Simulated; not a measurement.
# F6Tl2Zr, Hartree-Fock: a self-consistent calculation at fixed positions

Program: an electronic-structure code (development build), plane waves with its own PAW datasets. The cell is a known structure type with other elements put in, then strained and with its atoms displaced. It was generated, and needn't be a real material.

## Input

Lengths are in Å, energies in eV and positions fractional. Keys for the starting density, mixing and convergence are left out.

```yaml
crystal:
  lattice:
    - [5.633368, 0.028934, 0.010843]
    - [-2.791627, 4.85903, 0.018103]
    - [0.008484, 0.021254, 4.405918]
  atoms:
    - { symbol: F, position: [0.154861, 0.825868, 0.200647] }
    - { symbol: F, position: [0.170303, 0.339763, 0.212877] }
    - { symbol: F, position: [0.670427, 0.834574, 0.20744] }
    - { symbol: F, position: [0.840552, 0.172611, 0.788272] }
    - { symbol: F, position: [0.336755, 0.162299, 0.793513] }
    - { symbol: F, position: [0.831561, 0.662713, 0.793834] }
    - { symbol: Tl, position: [0.328406, 0.65907, 0.6794] }
    - { symbol: Tl, position: [0.65461, 0.325801, 0.307109] }
    - { symbol: Zr, position: [0.99756, 0.997999, 0.009342] }
kpoints:
  mp_grid: { grid: [2, 2, 3], shift: [0, 0, 0] }
magnetization:
  spin_polarized: false
scf:
  occupations: { method: gaussian, width: 0.0925 }
hamiltonian:
  pseudopotentials: { kind: paw }
  xc: hf
basis:
  ecutwfc: 420
```

## Result

The hybrid ran on the mesh above. Its free energy and density were then corrected to a 4×4×4 mesh, by adding the change that a PBE run showed between the two meshes.

- Free energy: -31564.8869 eV per cell, -3507.2097 eV per atom (its zero depends on the PAW datasets)
- Valence electrons: 80
- k-points at the start of the run: 8
- Spin: not polarised

Electrons near each atom are the smooth valence density's integral over a sphere (radii in Å: F 0.96, Tl 1.40, Zr 1.40). The spheres may overlap, only waves up to 11 Å⁻¹ are summed, and the values aren't ionic charges.

| Atom | Electrons |
|---|---|
| F 1 | 6.99 |
| F 2 | 6.94 |
| F 3 | 6.98 |
| F 4 | 6.95 |
| F 5 | 6.94 |
| F 6 | 6.94 |
| Tl 7 | 11.18 |
| Tl 8 | 11.18 |
| Zr 9 | 11.75 |

Long-wave Fourier components of the smooth valence density, as its integral over the cell times exp(-iG·r), in electrons:

| h k l | d, Å | Re | Im |
|---|---|---|---|
| 1 0 0 | 4.899 | 5.15 | -0.19 |
| 0 1 0 | 4.873 | 4.40 | -0.23 |
| 1 -1 0 | 4.856 | 5.25 | -0.29 |
| 0 0 1 | 4.406 | 10.8 | -0.67 |
| 1 0 1 | 3.289 | 13.5 | 0.78 |
| 0 1 1 | 3.284 | 8.67 | -0.25 |
| 1 -1 -1 | 3.265 | 12.9 | -0.32 |
| 1 0 -1 | 3.263 | 8.52 | 0.54 |
| 1 -1 1 | 3.260 | 8.15 | -1.92 |
| 0 1 -1 | 3.253 | 12.8 | 0.77 |
| 1 1 0 | 2.827 | 7.52 | 1.94 |
| 2 -1 0 | 2.817 | 7.61 | 1.15 |
| 1 -2 0 | 2.802 | 7.48 | -1.20 |
| 2 0 0 | 2.450 | -14.6 | -0.21 |

This state isn't known to be the ground state.
